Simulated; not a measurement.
# CeBrBi2O4, PBE: a self-consistent calculation at fixed positions

Program: an electronic-structure code (development build), plane waves with its own PAW datasets. The cell is a known structure type with other elements put in, then strained and with its atoms displaced. It was generated, and needn't be a real material.

## Input

Lengths are in Å, energies in eV and positions fractional. Keys for the starting density, mixing and convergence are left out.

```yaml
crystal:
  lattice:
    - [4.038576, 0.012515, 0.023642]
    - [0.012515, 4.00935, -0.051953]
    - [0.055827, -0.122678, 9.577124]
  atoms:
    - { symbol: Ce, position: [0.968603, 0.988189, 0.008586] }
    - { symbol: Br, position: [0.021019, 0.99115, 0.50506] }
    - { symbol: Bi, position: [0.43053, 0.514198, 0.75873] }
    - { symbol: Bi, position: [0.539465, 0.529501, 0.275198] }
    - { symbol: O, position: [0.501569, 0.999344, 0.861197] }
    - { symbol: O, position: [0.955049, 0.482958, 0.835089] }
    - { symbol: O, position: [0.514946, 0.900661, 0.152967] }
    - { symbol: O, position: [0.015489, 0.564227, 0.144669] }
kpoints:
  mp_grid: { grid: [5, 5, 2], shift: [0.5, 0.0, 0.5] }
magnetization:
  spin_polarized: false
scf:
  occupations: { method: fermi_dirac }
  lower_state_search: "off"
hamiltonian:
  pseudopotentials: { kind: paw }
  xc: pbe
basis:
  ecutwfc: 420
```

## Result

- Free energy: -36425.1379 eV per cell, -4553.1422 eV per atom (its zero depends on the PAW datasets)
- Energy extrapolated to zero smearing: -36425.0023 eV per cell
- Valence electrons: 73
- k-points at the start of the run: 25
- Spin: not polarised

Electrons near each atom are the smooth valence density's integral over a sphere (radii in Å: Ce 1.40, Br 1.40, Bi 1.40, O 0.95). The spheres may overlap, only waves up to 11 Å⁻¹ are summed, and the values aren't ionic charges.

| Atom | Electrons |
|---|---|
| Ce 1 | 9.40 |
| Br 2 | 6.02 |
| Bi 3 | 12.84 |
| Bi 4 | 12.87 |
| O 5 | 5.68 |
| O 6 | 5.71 |
| O 7 | 5.77 |
| O 8 | 5.67 |

Long-wave Fourier components of the smooth valence density, as its integral over the cell times exp(-iG·r), in electrons:

| h k l | d, Å | Re | Im |
|---|---|---|---|
| 0 0 1 | 9.574 | 16.5 | -0.10 |
| 0 0 2 | 4.787 | -15.5 | 3.22 |
| 1 0 0 | 4.038 | -8.02 | 0.49 |
| 0 1 0 | 4.008 | -9.24 | 7.97 |
| 1 0 1 | 3.737 | 7.77 | 2.67 |
| 0 1 -1 | 3.732 | -1.85 | 3.31 |
| 1 0 -1 | 3.705 | -2.42 | 1.10 |
| 0 1 1 | 3.664 | 8.66 | 2.07 |
| 0 0 3 | 3.191 | -13.3 | -1.99 |
| 0 1 -2 | 3.113 | 20.5 | 0.27 |
| 1 0 2 | 3.105 | 20.3 | -3.34 |
| 1 0 -2 | 3.069 | 22.8 | 6.02 |
| 0 1 2 | 3.035 | 28.2 | -5.46 |
| 1 1 0 | 2.854 | 4.30 | -1.36 |

This state isn't known to be the ground state.
